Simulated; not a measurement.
# LaO6N3, a composed functional: a self-consistent calculation at fixed positions

Program: an electronic-structure code (development build), plane waves with its own PAW datasets. The cell is disordered. It was generated, and needn't be a real material.

## Input

Lengths are in Å, energies in eV and positions fractional. Keys for the starting density, mixing and convergence are left out.

```yaml
crystal:
  lattice:
    - [4.648555, -0.303227, 0.323518]
    - [0.092095, 4.955598, 0.36873]
    - [-0.408921, -0.644242, 6.566523]
  atoms:
    - { symbol: La, position: [0.298271, 0.574436, 0.38399] }
    - { symbol: O, position: [0.89461, 0.225921, 0.858267] }
    - { symbol: O, position: [0.656599, 0.071385, 0.57124] }
    - { symbol: O, position: [0.192665, 0.547186, 0.855362] }
    - { symbol: O, position: [0.234184, 0.082757, 0.674717] }
    - { symbol: O, position: [0.605759, 0.621582, 0.959709] }
    - { symbol: O, position: [0.826866, 0.986943, 0.284746] }
    - { symbol: "N", position: [0.137022, 0.955868, 0.023849] }
    - { symbol: "N", position: [0.889139, 0.81798, 0.756093] }
    - { symbol: "N", position: [0.555449, 0.148431, 0.067564] }
kpoints:
  mp_grid: { grid: [4, 4, 3], shift: [0.5, 0.5, 0.0] }
magnetization:
  spin_polarized: false
scf:
  occupations: { method: fermi_dirac, width: 0.0112 }
  lower_state_search: "off"
hamiltonian:
  pseudopotentials: { kind: paw }
  xc: { exchange: { b88: 0.33, pbe: 0.67 }, correlation: lda }
basis:
  ecutwfc: 420
```

## Result

- Free energy: -10918.0260 eV per cell, -1091.8026 eV per atom (its zero depends on the PAW datasets)
- Energy extrapolated to zero smearing: -10918.0250 eV per cell
- Valence electrons: 62
- k-points at the start of the run: 24
- Spin: not polarised

Electrons near each atom are the smooth valence density's integral over a sphere (radii in Å: La 1.40, O 0.95, N 1.02). The spheres may overlap, only waves up to 11 Å⁻¹ are summed, and the values aren't ionic charges.

| Atom | Electrons |
|---|---|
| La 1 | 7.86 |
| O 2 | 5.15 |
| O 3 | 5.24 |
| O 4 | 5.21 |
| O 5 | 5.25 |
| O 6 | 5.21 |
| O 7 | 5.27 |
| N 8 | 4.10 |
| N 9 | 4.09 |
| N 10 | 4.11 |

Long-wave Fourier components of the smooth valence density, as its integral over the cell times exp(-iG·r), in electrons:

| h k l | d, Å | Re | Im |
|---|---|---|---|
| 0 0 1 | 6.608 | 6.30 | 8.72 |
| 0 1 0 | 4.965 | 8.94 | 0.14 |
| 1 0 0 | 4.665 | 1.73 | -0.02 |
| 0 1 -1 | 4.016 | -6.18 | 0.48 |
| 0 1 1 | 3.924 | -1.25 | 0.84 |
| 1 0 1 | 3.834 | 3.65 | 7.39 |
| 1 0 -1 | 3.789 | 0.11 | -3.41 |
| 1 -1 0 | 3.471 | 1.71 | 8.89 |
| 1 1 0 | 3.333 | 7.12 | 9.61 |
| 0 0 2 | 3.304 | 0.62 | 6.72 |
| 1 -1 1 | 3.107 | 5.55 | -4.23 |
| 1 -1 -1 | 3.040 | -0.54 | -3.61 |
| 1 1 -1 | 2.984 | -2.47 | -3.33 |
| 1 1 1 | 2.967 | 8.36 | -11.1 |

This state isn't known to be the ground state.
